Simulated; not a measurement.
# Y4Na4O8, PBE: a self-consistent calculation at fixed positions

Program: an electronic-structure code (development build), plane waves with its own PAW datasets. The cell is a slab in vacuum. It was generated, and needn't be a real material.

## Input

Lengths are in Å, energies in eV and positions fractional. Keys for the starting density, mixing and convergence are left out.

```yaml
crystal:
  lattice:
    - [6.093299, 0.0, 0.0]
    - [1.784152, -7.197966, 0.0]
    - [0.0, 0.0, 20.52767449]
  atoms:
    - { symbol: "Y", position: [0.368927, 0.193026, 0.54392575] }
    - { symbol: "Y", position: [0.041973, 0.5624, 0.45623292] }
    - { symbol: Na, position: [0.5028, 0.761165, 0.48018405] }
    - { symbol: Na, position: [0.921715, 0.978091, 0.5176847] }
    - { symbol: "Y", position: [0.221759, 0.656431, 0.60784725] }
    - { symbol: "Y", position: [0.213539, 0.077659, 0.39035229] }
    - { symbol: O, position: [0.690227, 0.111184, 0.60964771] }
    - { symbol: O, position: [0.029123, 0.244463, 0.48446126] }
    - { symbol: O, position: [0.737602, 0.620185, 0.39088526] }
    - { symbol: O, position: [0.391245, 0.452709, 0.51673713] }
    - { symbol: Na, position: [0.624733, 0.333992, 0.42139649] }
    - { symbol: Na, position: [0.773065, 0.39553, 0.5824111] }
    - { symbol: O, position: [0.084585, 0.842743, 0.41218432] }
    - { symbol: O, position: [0.849805, 0.672863, 0.55253585] }
    - { symbol: O, position: [0.305878, 0.89283, 0.57282015] }
    - { symbol: O, position: [0.545253, 0.058018, 0.4512519] }
kpoints:
  mp_grid: { grid: [3, 3, 1], shift: [0.5, 0.5, 0.0] }
magnetization:
  spin_polarized: false
scf:
  occupations: { method: fermi_dirac }
hamiltonian:
  pseudopotentials: { kind: paw }
  xc: pbe
basis:
  ecutwfc: 420
efield:
  axis: 3
  dipole_correction: true
```

## Result

- Free energy: -25890.3050 eV per cell, -1618.1441 eV per atom (its zero depends on the PAW datasets)
- Energy extrapolated to zero smearing: -25890.2819 eV per cell
- Valence electrons: 128
- k-points at the start of the run: 5
- Spin: not polarised

Electrons near each atom are the smooth valence density's integral over a sphere (radii in Å: Y 1.40, Na 1.40, O 0.95). The spheres may overlap, only waves up to 11 Å⁻¹ are summed, and the values aren't ionic charges.

| Atom | Electrons |
|---|---|
| Y 1 | 9.11 |
| Y 2 | 8.92 |
| Na 3 | 8.42 |
| Na 4 | 8.41 |
| Y 5 | 8.92 |
| Y 6 | 8.92 |
| O 7 | 5.46 |
| O 8 | 5.60 |
| O 9 | 5.48 |
| O 10 | 5.68 |
| Na 11 | 8.35 |
| Na 12 | 8.37 |
| O 13 | 5.58 |
| O 14 | 5.53 |
| O 15 | 5.60 |
| O 16 | 5.58 |

Long-wave Fourier components of the smooth valence density, as its integral over the cell times exp(-iG·r), in electrons:

| h k l | d, Å | Re | Im |
|---|---|---|---|
| 0 0 1 | 20.528 | -114 | -0.32 |
| 0 0 2 | 10.264 | 77.4 | 0.32 |
| 0 1 0 | 7.198 | 1.44 | -0.04 |
| 0 0 3 | 6.843 | -33.6 | 0.13 |
| 0 1 1 | 6.793 | -1.49 | -1.76 |
| 0 1 -1 | 6.793 | -0.74 | 2.61 |
| 1 0 0 | 5.914 | -0.26 | -2.44 |
| 0 1 2 | 5.893 | 0.88 | 1.79 |
| 0 1 -2 | 5.893 | -0.01 | -4.38 |
| 1 0 1 | 5.683 | 0.21 | 0.14 |
| 1 0 -1 | 5.683 | 0.64 | 4.09 |
| 1 1 0 | 5.228 | 4.18 | -0.79 |
| 0 0 4 | 5.132 | -1.93 | -0.82 |
| 1 0 2 | 5.124 | -0.66 | 1.23 |

This state isn't known to be the ground state.
